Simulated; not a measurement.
# Si6Zr3Cu3, PBE: a self-consistent calculation at fixed positions

Program: an electronic-structure code (development build), plane waves with its own PAW datasets. The cell is a crystal's, with a point defect. It was generated, and needn't be a real material.

## Input

Lengths are in Å, energies in eV and positions fractional. Keys for the starting density, mixing and convergence are left out.

```yaml
crystal:
  lattice:
    - [-0.018086, 3.78269, 0.016515]
    - [3.745961, -0.018086, -0.016119]
    - [1.924789, 1.819954, -14.025728]
  atoms:
    - { symbol: Si, position: [0.829524, 0.829148, 0.297759] }
    - { symbol: Si, position: [0.14377, 0.152497, 0.715017] }
    - { symbol: Zr, position: [0.000259, 0.014105, 0.992825] }
    - { symbol: Si, position: [0.743408, 0.263235, 0.5031] }
    - { symbol: Si, position: [0.256405, 0.767921, 0.486405] }
    - { symbol: Si, position: [0.461538, 0.446194, 0.073607] }
    - { symbol: Si, position: [0.562578, 0.494396, 0.920597] }
    - { symbol: Cu, position: [0.570528, 0.081729, 0.822931] }
    - { symbol: Cu, position: [0.414437, 0.925868, 0.177692] }
    - { symbol: Cu, position: [0.923064, 0.445325, 0.173114] }
    - { symbol: Zr, position: [0.339393, 0.35567, 0.344735] }
    - { symbol: Zr, position: [0.65054, 0.644715, 0.654159] }
kpoints:
  mp_grid: { grid: [5, 5, 2], shift: [0.5, 0.0, 0.5] }
magnetization:
  spin_polarized: false
scf:
  occupations: { method: fermi_dirac }
  lower_state_search: "off"
hamiltonian:
  pseudopotentials: { kind: paw }
  xc: pbe
basis:
  ecutwfc: 420
```

## Result

- Free energy: -36246.3860 eV per cell, -3020.5322 eV per atom (its zero depends on the PAW datasets)
- Energy extrapolated to zero smearing: -36246.3178 eV per cell
- Valence electrons: 117
- k-points at the start of the run: 25
- Spin: not polarised

Electrons near each atom are the smooth valence density's integral over a sphere (radii in Å: Si 1.40, Zr 1.40, Cu 1.40). The spheres may overlap, only waves up to 11 Å⁻¹ are summed, and the values aren't ionic charges.

| Atom | Electrons |
|---|---|
| Si 1 | 3.53 |
| Si 2 | 3.35 |
| Zr 3 | 10.07 |
| Si 4 | 3.31 |
| Si 5 | 3.32 |
| Si 6 | 3.90 |
| Si 7 | 3.77 |
| Cu 8 | 18.88 |
| Cu 9 | 18.91 |
| Cu 10 | 18.90 |
| Zr 11 | 10.25 |
| Zr 12 | 10.05 |

Long-wave Fourier components of the smooth valence density, as the integral over the cell of the density times exp(-iG·r), in electrons:

| h k l | d, Å | Re | Im |
|---|---|---|---|
| 0 0 1 | 14.025 | 20.9 | -16.2 |
| 0 0 2 | 7.013 | -25.0 | -12.8 |
| 0 0 3 | 4.675 | -24.9 | 2.75 |
| 1 0 0 | 3.753 | -16.4 | 6.10 |
| 1 0 1 | 3.744 | -11.9 | -9.60 |
| 0 1 1 | 3.717 | 16.2 | 9.04 |
| 0 1 0 | 3.709 | 9.62 | -7.23 |
| 1 0 -1 | 3.517 | 17.1 | 15.4 |
| 0 0 4 | 3.506 | -13.3 | 15.7 |
| 1 0 2 | 3.496 | 18.6 | -13.9 |
| 0 1 2 | 3.487 | 13.9 | 14.7 |
| 0 1 -1 | 3.467 | 11.8 | -16.9 |
| 1 0 -2 | 3.149 | 11.7 | 7.69 |
| 0 1 3 | 3.128 | -18.3 | 4.11 |

This state isn't known to be the ground state.
